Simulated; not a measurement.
# BaRuSi3, PBE +U with spin-orbit coupling: a self-consistent calculation at fixed positions

Program: an electronic-structure code (development build), plane waves with its own PAW datasets. The cell is a known structure type with other elements put in, at an estimated volume. It was generated, and needn't be a real material.

## Input

Lengths are in Å, energies in eV and positions fractional. Keys for the starting density, mixing and convergence are left out.

```yaml
crystal:
  lattice:
    - [0.0, 4.416706, 0.0]
    - [4.416706, 0.0, 0.0]
    - [2.208353, 2.208353, -4.952342]
  atoms:
    - { symbol: Ba, position: [0.0, 0.0, 0.0] }
    - { symbol: Ru, position: [0.6479, 0.6479, 0.7042], spin: 2, spin_axis: [-0.61457, 0.78868, -0.01686] }
    - { symbol: Si, position: [0.4004, 0.4004, 0.1992] }
    - { symbol: Si, position: [0.7537, 0.2537, 0.4926] }
    - { symbol: Si, position: [0.2537, 0.7537, 0.4926] }
kpoints:
  mp_grid: { grid: [5, 5, 4], shift: [0.5, 0.5, 0.5] }
magnetization:
  noncollinear: true
  spin_orbit: true
scf:
  occupations: { method: cold, width: 0.0429 }
hamiltonian:
  pseudopotentials: { kind: paw_fr }
  xc: pbe
  hubbard:
    sites: [{ species: Ru, l: d, u_eff: 2.95 }]
    projectors: all-electron-ortho-atomic
basis:
  ecutwfc: 420
```

## Result

- Free energy: -13741.1768 eV per cell, -2748.2354 eV per atom (its zero depends on the PAW datasets)
- Energy extrapolated to zero smearing: -13741.1769 eV per cell
- Valence electrons: 38
- k-points at the start of the run: 100
- Spin: spinor wavefunctions
- Total spin moment of the cell: about (-0.1, 0.1, 0.0) μB

Electrons near each atom are the smooth valence density's integral over a sphere (radii in Å: Ba 1.40, Ru 1.40, Si 1.40). The spheres may overlap, only waves up to 11 Å⁻¹ are summed, and the values aren't ionic charges. The spin moments are the program's own, under a smooth weight round each atom that overlaps its neighbours', so an atom can show some of a neighbour's spin and they needn't add up to the total.

| Atom | Electrons | Spin moment (x, y, z), μB |
|---|---|---|
| Ba 1 | 7.49 | 0.00, 0.00, 0.00 |
| Ru 2 | 15.46 | -0.04, 0.05, 0.00 |
| Si 3 | 3.36 | 0.00, 0.00, 0.00 |
| Si 4 | 3.40 | 0.00, 0.00, 0.00 |
| Si 5 | 3.40 | 0.00, 0.00, 0.00 |

Eigenvalues of the Hubbard occupation matrices (spin and orbital together):

- Ru 2 4d: 0.70 0.70 0.72 0.77 0.79 0.79 0.81 0.81 0.85 0.86

Long-wave Fourier components of the smooth valence density, as its integral over the cell times exp(-iG·r), in electrons:

| h k l | d, Å | Re | Im |
|---|---|---|---|
| 0 0 1 | 4.952 | -1.44 | 10.1 |
| 0 1 0 | 4.034 | -3.49 | 8.54 |
| 0 1 1 | 4.034 | -3.49 | -8.54 |
| 1 0 0 | 4.034 | -3.49 | 8.54 |
| 1 0 1 | 4.034 | -3.49 | -8.54 |
| 1 1 1 | 3.123 | 12.5 | 0.00 |
| 1 -1 0 | 3.123 | 12.5 | 0.00 |
| 0 1 2 | 2.644 | 10.8 | -2.26 |
| 0 1 -1 | 2.644 | 10.8 | 2.26 |
| 1 0 2 | 2.644 | 10.8 | -2.26 |
| 1 0 -1 | 2.644 | 10.8 | 2.26 |
| 1 1 0 | 2.642 | 1.70 | -7.61 |
| 1 1 2 | 2.642 | 1.70 | 7.60 |
| 1 -1 1 | 2.642 | 1.69 | 7.60 |

This state isn't known to be the ground state.
